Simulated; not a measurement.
# Ga4Cl4P4, PBE: a self-consistent calculation at fixed positions

Program: an electronic-structure code (development build), plane waves with its own PAW datasets. The cell is a known structure type with other elements put in, at an estimated volume. It was generated, and needn't be a real material.

## Input

Lengths are in Å, energies in eV and positions fractional. Keys for the starting density, mixing and convergence are left out.

```yaml
crystal:
  lattice:
    - [5.360001, 0.0, 0.0]
    - [0.0, 13.249791, 0.0]
    - [0.0, 0.0, 3.738811]
  atoms:
    - { symbol: Ga, position: [0.0208, 0.3135, 0.0] }
    - { symbol: Ga, position: [0.9792, 0.6865, 0.0] }
    - { symbol: Ga, position: [0.5208, 0.1865, 0.5] }
    - { symbol: Ga, position: [0.4792, 0.8135, 0.5] }
    - { symbol: Cl, position: [0.2636, 0.428, 0.0] }
    - { symbol: Cl, position: [0.7364, 0.572, 0.0] }
    - { symbol: Cl, position: [0.7636, 0.072, 0.5] }
    - { symbol: Cl, position: [0.2364, 0.928, 0.5] }
    - { symbol: P, position: [0.245, 0.1563, 0.0] }
    - { symbol: P, position: [0.755, 0.8437, 0.0] }
    - { symbol: P, position: [0.745, 0.3437, 0.5] }
    - { symbol: P, position: [0.255, 0.6563, 0.5] }
kpoints:
  mp_grid: { grid: [4, 2, 5], shift: [0.0, 0.5, 0.5] }
magnetization:
  spin_polarized: false
scf:
  occupations: { method: fermi_dirac }
  lower_state_search: "off"
hamiltonian:
  pseudopotentials: { kind: paw }
  xc: pbe
basis:
  ecutwfc: 420
```

## Result

- Free energy: -22473.7964 eV per cell, -1872.8164 eV per atom (its zero depends on the PAW datasets)
- Energy extrapolated to zero smearing: -22473.6327 eV per cell
- Valence electrons: 100
- k-points at the start of the run: 9
- Spin: not polarised

Electrons near each atom are the smooth valence density's integral over a sphere (radii in Å: Ga 1.40, Cl 1.28, P 1.39). The spheres may overlap, only waves up to 11 Å⁻¹ are summed, and the values aren't ionic charges.

| Atom | Electrons |
|---|---|
| Ga 1 | 12.57 |
| Ga 2 | 12.57 |
| Ga 3 | 12.57 |
| Ga 4 | 12.57 |
| Cl 5 | 6.34 |
| Cl 6 | 6.34 |
| Cl 7 | 6.34 |
| Cl 8 | 6.34 |
| P 9 | 4.32 |
| P 10 | 4.32 |
| P 11 | 4.32 |
| P 12 | 4.32 |

Long-wave Fourier components of the smooth valence density, as its integral over the cell times exp(-iG·r), in electrons:

| h k l | d, Å | Re | Im |
|---|---|---|---|
| 0 2 0 | 6.625 | -24.1 | 0.00 |
| 1 1 0 | 4.969 | -15.1 | 0.00 |
| 1 -1 0 | 4.969 | -15.1 | 0.00 |
| 1 2 0 | 4.167 | 8.49 | 0.00 |
| 1 -2 0 | 4.167 | -8.49 | 0.00 |
| 0 1 1 | 3.598 | -25.5 | 0.00 |
| 0 1 -1 | 3.598 | -25.5 | 0.00 |
| 1 3 0 | 3.409 | 35.5 | 0.00 |
| 1 -3 0 | 3.409 | 35.5 | 0.00 |
| 0 4 0 | 3.312 | -10.6 | 0.00 |
| 1 0 1 | 3.067 | 35.4 | 0.00 |
| 1 0 -1 | 3.067 | 35.4 | 0.00 |
| 1 1 1 | 2.987 | -16.2 | 0.00 |
| 1 1 -1 | 2.987 | -16.2 | 0.00 |

This state isn't known to be the ground state.
